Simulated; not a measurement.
# Tm4InGe4Ni2, a composed functional: a self-consistent calculation at fixed positions

Program: an electronic-structure code (development build), plane waves with its own PAW datasets. The cell is strained, with displaced atoms. It was generated, and needn't be a real material.

## Input

Lengths are in Å, energies in eV and positions fractional. Keys for the starting density, mixing and convergence are left out.

```yaml
crystal:
  lattice:
    - [-0.049911, 4.233737, 0.018086]
    - [8.015186, -2.208049, -0.114735]
    - [2.404595, -0.05493, -6.490941]
  atoms:
    - { symbol: Tm, position: [0.411135, 0.820768, 0.384353] }
    - { symbol: Tm, position: [0.597358, 0.175164, 0.601459] }
    - { symbol: Tm, position: [0.335845, 0.68873, 0.935264] }
    - { symbol: Tm, position: [0.654003, 0.304561, 0.052044] }
    - { symbol: In, position: [0.991233, 0.000264, 0.980743] }
    - { symbol: Ge, position: [0.209038, 0.405648, 0.737365] }
    - { symbol: Ge, position: [0.799283, 0.599372, 0.262064] }
    - { symbol: Ge, position: [0.052115, 0.122816, 0.335893] }
    - { symbol: Ge, position: [0.937057, 0.862839, 0.669467] }
    - { symbol: Ni, position: [0.221218, 0.446776, 0.340409] }
    - { symbol: Ni, position: [0.803974, 0.555094, 0.653155] }
kpoints:
  mp_grid: { grid: [5, 3, 3], shift: [0.5, 0.5, 0.5] }
magnetization:
  spin_polarized: false
scf:
  occupations: { method: fermi_dirac }
  lower_state_search: standard
hamiltonian:
  pseudopotentials: { kind: paw }
  xc: { exchange: r2scan, correlation: pbe }
basis:
  ecutwfc: 500
```

## Result

- Free energy: -86196.7870 eV per cell, -7836.0715 eV per atom (its zero depends on the PAW datasets)
- Energy extrapolated to zero smearing: -86196.1617 eV per cell
- Valence electrons: 197
- k-points at the start of the run: 23
- Spin: not polarised

Electrons near each atom are the smooth valence density's integral over a sphere (radii in Å: Tm 1.40, In 1.40, Ge 1.40, Ni 1.38). The spheres may overlap, only waves up to 11 Å⁻¹ are summed, and the values aren't ionic charges.

| Atom | Electrons |
|---|---|
| Tm 1 | 20.86 |
| Tm 2 | 20.87 |
| Tm 3 | 20.93 |
| Tm 4 | 20.90 |
| In 5 | 11.47 |
| Ge 6 | 13.18 |
| Ge 7 | 13.17 |
| Ge 8 | 13.20 |
| Ge 9 | 13.25 |
| Ni 10 | 17.69 |
| Ni 11 | 17.76 |

Long-wave Fourier components of the smooth valence density, as its integral over the cell times exp(-iG·r), in electrons:

| h k l | d, Å | Re | Im |
|---|---|---|---|
| 0 1 0 | 7.455 | -20.5 | 1.24 |
| 0 0 1 | 6.458 | -15.7 | 1.31 |
| 0 1 1 | 6.082 | -7.55 | -0.62 |
| 0 1 -1 | 4.192 | -3.94 | -0.14 |
| 1 -1 0 | 4.092 | -13.9 | 1.08 |
| 1 0 0 | 4.052 | -5.49 | 0.62 |
| 0 2 1 | 3.890 | -9.44 | 1.49 |
| 0 2 0 | 3.728 | -9.35 | -2.34 |
| 1 -1 -1 | 3.636 | -12.1 | 0.77 |
| 1 0 1 | 3.580 | -12.5 | 2.07 |
| 0 1 2 | 3.450 | -7.65 | -3.19 |
| 1 0 -1 | 3.301 | 9.82 | -4.17 |
| 1 -1 1 | 3.301 | 14.1 | -0.79 |
| 1 -2 0 | 3.253 | 20.2 | 0.40 |

This state isn't known to be the ground state.
